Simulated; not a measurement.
# Rb2NaCrF6, PBEsol: a self-consistent calculation at fixed positions

Program: an electronic-structure code (development build), plane waves with its own PAW datasets. The cell matches entry 1532266 of the Crystallography Open Database, at 1.042 times its volume per atom.

## Input

Lengths are in Å, energies in eV and positions fractional. Keys for the starting density, mixing and convergence are left out.

```yaml
crystal:
  lattice:
    - [0.0, 4.266409, 4.266409]
    - [4.266409, 0.0, 4.266409]
    - [4.266409, 4.266409, 0.0]
  atoms:
    - { symbol: Rb, position: [0.25, 0.25, 0.25] }
    - { symbol: Rb, position: [0.75, 0.75, 0.75] }
    - { symbol: Na, position: [0.5, 0.5, 0.5] }
    - { symbol: Cr, position: [0.0, 0.0, 0.0] }
    - { symbol: F, position: [0.77, 0.23, 0.23] }
    - { symbol: F, position: [0.23, 0.77, 0.23] }
    - { symbol: F, position: [0.23, 0.77, 0.77] }
    - { symbol: F, position: [0.77, 0.23, 0.77] }
    - { symbol: F, position: [0.23, 0.23, 0.77] }
    - { symbol: F, position: [0.77, 0.77, 0.23] }
kpoints:
  mp_grid: { grid: [4, 4, 4], shift: [0.0, 0.0, 0.0] }
magnetization:
  spin_polarized: false
scf:
  occupations: { method: gaussian, width: 0.0292 }
  lower_state_search: "off"
hamiltonian:
  pseudopotentials: { kind: paw }
  xc: pbesol
basis:
  ecutwfc: 420
```

## Result

- Free energy: -16070.8807 eV per cell, -1607.0881 eV per atom (its zero depends on the PAW datasets)
- Energy extrapolated to zero smearing: -16070.8662 eV per cell
- Valence electrons: 83
- k-points at the start of the run: 8
- Spin: not polarised

Electrons near each atom are the smooth valence density's integral over a sphere (radii in Å: Rb 1.40, Na 1.40, Cr 1.40, F 0.96). The spheres may overlap, only waves up to 11 Å⁻¹ are summed, and the values aren't ionic charges.

| Atom | Electrons |
|---|---|
| Rb 1 | 7.45 |
| Rb 2 | 7.45 |
| Na 3 | 8.40 |
| Cr 4 | 13.95 |
| F 5 | 6.69 |
| F 6 | 6.69 |
| F 7 | 6.69 |
| F 8 | 6.69 |
| F 9 | 6.69 |
| F 10 | 6.69 |

Long-wave Fourier components of the smooth valence density, as its integral over the cell times exp(-iG·r), in electrons:

| h k l | d, Å | Re | Im |
|---|---|---|---|
| 0 0 1 | 4.926 | 8.70 | 0.00 |
| 0 1 0 | 4.926 | 8.70 | 0.00 |
| 1 0 0 | 4.926 | 8.70 | 0.00 |
| 1 1 1 | 4.926 | 8.70 | 0.00 |
| 0 1 1 | 4.266 | 19.7 | 0.00 |
| 1 0 1 | 4.266 | 19.7 | 0.00 |
| 1 1 0 | 4.266 | 19.7 | 0.00 |
| 0 1 -1 | 3.017 | 14.0 | 0.00 |
| 1 0 -1 | 3.017 | 14.0 | 0.00 |
| 1 1 2 | 3.017 | 14.0 | 0.00 |
| 1 2 1 | 3.017 | 14.0 | 0.00 |
| 1 -1 0 | 3.017 | 14.0 | 0.00 |
| 2 1 1 | 3.017 | 14.0 | 0.00 |
| 0 1 2 | 2.573 | 0.90 | 0.00 |

This state isn't known to be the ground state.
